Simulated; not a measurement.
# Ag6MoSb2, r2SCAN: a self-consistent calculation at fixed positions

Program: an electronic-structure code (development build), plane waves with its own PAW datasets. The cell is a known structure type with other elements put in, then strained and with its atoms displaced. It was generated, and needn't be a real material.

## Input

Lengths are in Å, energies in eV and positions fractional. Keys for the starting density, mixing and convergence are left out.

```yaml
crystal:
  lattice:
    - [3.759982, 6.584732, 0.23597]
    - [-3.702599, 6.551602, 0.155272]
    - [0.043354, 0.121354, 4.236716]
  atoms:
    - { symbol: Ag, position: [0.239672, 0.765191, 0.004537] }
    - { symbol: Ag, position: [0.76664, 0.989591, 0.00822] }
    - { symbol: Ag, position: [0.995931, 0.234907, 0.028554] }
    - { symbol: Mo, position: [0.998885, 0.990154, 0.473831] }
    - { symbol: Ag, position: [0.608531, 0.393462, 0.510729] }
    - { symbol: Ag, position: [0.394003, 0.994918, 0.470807] }
    - { symbol: Ag, position: [0.997862, 0.606429, 0.5066] }
    - { symbol: Sb, position: [0.341617, 0.341679, 0.986532] }
    - { symbol: Sb, position: [0.670988, 0.662129, 0.003344] }
kpoints:
  mp_grid: { grid: [3, 3, 4], shift: [0.5, 0.0, 0.0] }
magnetization:
  spin_polarized: false
scf:
  occupations: { method: fermi_dirac, width: 0.0213 }
  lower_state_search: "off"
hamiltonian:
  pseudopotentials: { kind: paw }
  xc: r2scan
basis:
  ecutwfc: 500
```

## Result

- Free energy: -63583.0128 eV per cell, -7064.7792 eV per atom (its zero depends on the PAW datasets)
- Energy extrapolated to zero smearing: -63583.0079 eV per cell
- Valence electrons: 158
- k-points at the start of the run: 19
- Spin: not polarised

Electrons near each atom are the smooth valence density's integral over a sphere (radii in Å: Ag 1.40, Mo 1.40, Sb 1.40). The spheres may overlap, only waves up to 11 Å⁻¹ are summed, and the values aren't ionic charges.

| Atom | Electrons |
|---|---|
| Ag 1 | 18.09 |
| Ag 2 | 18.07 |
| Ag 3 | 18.07 |
| Mo 4 | 12.43 |
| Ag 5 | 17.93 |
| Ag 6 | 17.90 |
| Ag 7 | 17.93 |
| Sb 8 | 12.97 |
| Sb 9 | 12.99 |

Long-wave Fourier components of the smooth valence density, as its integral over the cell times exp(-iG·r), in electrons:

| h k l | d, Å | Re | Im |
|---|---|---|---|
| 1 1 0 | 6.560 | 10.6 | 0.25 |
| 1 0 0 | 6.508 | 9.25 | 1.44 |
| 0 1 0 | 6.464 | 8.78 | 2.58 |
| 0 0 1 | 4.231 | 12.3 | -6.06 |
| 2 1 0 | 3.786 | -1.43 | 4.32 |
| 1 2 0 | 3.760 | -1.45 | -7.00 |
| 1 -1 0 | 3.731 | -0.47 | -6.60 |
| 1 1 1 | 3.654 | 1.41 | 0.19 |
| 1 0 1 | 3.626 | 4.00 | -2.44 |
| 0 1 1 | 3.557 | 4.62 | -6.33 |
| 0 1 -1 | 3.522 | 6.17 | 6.88 |
| 1 0 -1 | 3.473 | 5.86 | 2.73 |
| 1 1 -1 | 3.465 | 10.7 | 0.19 |
| 2 2 0 | 3.280 | 3.29 | -0.75 |

This state isn't known to be the ground state.
